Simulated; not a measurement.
# V2O2Cl2, r2SCAN +U: a self-consistent calculation at fixed positions

Program: an electronic-structure code (development build), plane waves with its own PAW datasets. The cell is a slab in vacuum. It was generated, and needn't be a real material.

## Input

Lengths are in Å, energies in eV and positions fractional. Keys for the starting density, mixing and convergence are left out.

```yaml
crystal:
  lattice:
    - [7.745542, 0.0, 0.0]
    - [-0.060316, -3.524883, 0.0]
    - [0.0, 0.0, 18.9177969]
  atoms:
    - { symbol: V, position: [0.078257, 0.514605, 0.44931236], spin: 2.0 }
    - { symbol: V, position: [0.942926, 0.007855, 0.54665255], spin: -2.0 }
    - { symbol: O, position: [0.946222, 0.008672, 0.45260905] }
    - { symbol: O, position: [0.065289, 0.492829, 0.5452158] }
    - { symbol: Cl, position: [0.317213, 0.992024, 0.45060979] }
    - { symbol: Cl, position: [0.71455, 0.473864, 0.55068764] }
kpoints:
  mp_grid: { grid: [3, 5, 1], shift: [0.0, 0.5, 0.0] }
magnetization:
  spin_polarized: true
scf:
  occupations: { method: fermi_dirac }
hamiltonian:
  pseudopotentials: { kind: paw }
  xc: r2scan
  hubbard:
    projectors: all-electron-ortho-atomic
    sites: [{ species: V, l: d, u: 7.58, j: 0.61 }]
efield:
  axis: 3
  dipole_correction: true
basis:
  ecutwfc: 500
```

## Result

- Free energy: -9136.3965 eV per cell, -1522.7327 eV per atom (its zero depends on the PAW datasets)
- Energy extrapolated to zero smearing: -9136.3965 eV per cell
- Valence electrons: 52
- k-points at the start of the run: 8
- Spin: collinear
- Total spin moment of the cell: about 0.0 μB

Electrons near each atom are the smooth valence density's integral over a sphere (radii in Å: V 1.40, O 0.95, Cl 1.28). The spheres may overlap, only waves up to 11 Å⁻¹ are summed, and the values aren't ionic charges. The spin moments are the program's own, from other spheres that don't overlap.

| Atom | Electrons | Spin moment, μB |
|---|---|---|
| V 1 | 12.34 | 1.43 |
| V 2 | 12.60 | -1.39 |
| O 3 | 5.84 | 0.00 |
| O 4 | 5.85 | -0.01 |
| Cl 5 | 6.25 | -0.01 |
| Cl 6 | 6.28 | 0.00 |

Long-wave Fourier components of the smooth valence density, as its integral over the cell times exp(-iG·r), in electrons:

| h k l | d, Å | Re | Im |
|---|---|---|---|
| 0 0 1 | 18.918 | -49.0 | -0.32 |
| 0 0 2 | 9.459 | 40.5 | 0.54 |
| 1 0 0 | 7.744 | 27.9 | -1.38 |
| 1 0 1 | 7.167 | -31.7 | 1.48 |
| 1 0 -1 | 7.167 | -21.2 | 1.11 |
| 0 0 3 | 6.306 | -28.4 | -0.58 |
| 1 0 2 | 5.992 | 31.9 | -1.45 |
| 1 0 -2 | 5.992 | 12.9 | -0.69 |
| 1 0 3 | 4.890 | -28.4 | 1.31 |
| 1 0 -3 | 4.890 | -4.28 | 0.14 |
| 0 0 4 | 4.729 | 14.8 | 0.42 |
| 1 0 4 | 4.036 | 21.8 | -1.13 |
| 1 0 -4 | 4.036 | -3.44 | 0.49 |
| 2 0 0 | 3.872 | 12.4 | -0.67 |

This state isn't known to be the ground state.
